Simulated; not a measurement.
# Si2Ru3La, PBE: a self-consistent calculation at fixed positions

Program: an electronic-structure code (development build), plane waves with its own PAW datasets. The cell is a known structure type with other elements put in, at an estimated volume. It was generated, and needn't be a real material.

## Input

Lengths are in Å, energies in eV and positions fractional. Keys for the starting density, mixing and convergence are left out.

```yaml
crystal:
  lattice:
    - [2.963415, 5.132783, 0.0]
    - [-2.963415, 5.132783, 0.0]
    - [0.0, 0.0, 3.1786]
  atoms:
    - { symbol: Si, position: [0.3333, 0.3334, 0.0] }
    - { symbol: Si, position: [0.6666, 0.6667, 0.0] }
    - { symbol: Ru, position: [0.5, 0.5, 0.5] }
    - { symbol: Ru, position: [0.5, 0.0, 0.5] }
    - { symbol: Ru, position: [0.0, 0.5, 0.5] }
    - { symbol: La, position: [0.0, 0.0, 0.0] }
kpoints:
  mp_grid: { grid: [4, 4, 6], shift: [0.0, 0.0, 0.5] }
magnetization:
  spin_polarized: false
scf:
  occupations: { method: fermi_dirac }
  lower_state_search: "off"
hamiltonian:
  pseudopotentials: { kind: paw }
  xc: pbe
basis:
  ecutwfc: 420
```

## Result

- Free energy: -25161.3739 eV per cell, -4193.5623 eV per atom (its zero depends on the PAW datasets)
- Energy extrapolated to zero smearing: -25161.3410 eV per cell
- Valence electrons: 67
- k-points at the start of the run: 21
- Spin: not polarised

Electrons near each atom are the smooth valence density's integral over a sphere (radii in Å: Si 1.40, Ru 1.40, La 1.40). The spheres may overlap, only waves up to 11 Å⁻¹ are summed, and the values aren't ionic charges.

| Atom | Electrons |
|---|---|
| Si 1 | 4.42 |
| Si 2 | 4.42 |
| Ru 3 | 15.54 |
| Ru 4 | 15.54 |
| Ru 5 | 15.54 |
| La 6 | 8.27 |

Long-wave Fourier components of the smooth valence density, as its integral over the cell times exp(-iG·r), in electrons:

| h k l | d, Å | Re | Im |
|---|---|---|---|
| 0 1 0 | 5.133 | -8.47 | 0.00 |
| 1 0 0 | 5.133 | -8.47 | 0.00 |
| 1 1 0 | 5.133 | -8.47 | 0.00 |
| 0 0 1 | 3.179 | -23.6 | 0.00 |
| 1 -1 0 | 2.963 | -3.77 | 0.00 |
| 1 2 0 | 2.963 | -3.77 | 0.00 |
| 2 1 0 | 2.963 | -3.77 | 0.00 |
| 0 1 1 | 2.702 | 11.2 | 0.00 |
| 0 1 -1 | 2.702 | 11.2 | 0.00 |
| 1 0 1 | 2.702 | 11.2 | 0.00 |
| 1 0 -1 | 2.702 | 11.2 | 0.00 |
| 1 1 1 | 2.702 | 11.2 | 0.00 |
| 1 1 -1 | 2.702 | 11.2 | 0.00 |
| 0 2 0 | 2.566 | 26.8 | 0.00 |

This state isn't known to be the ground state.
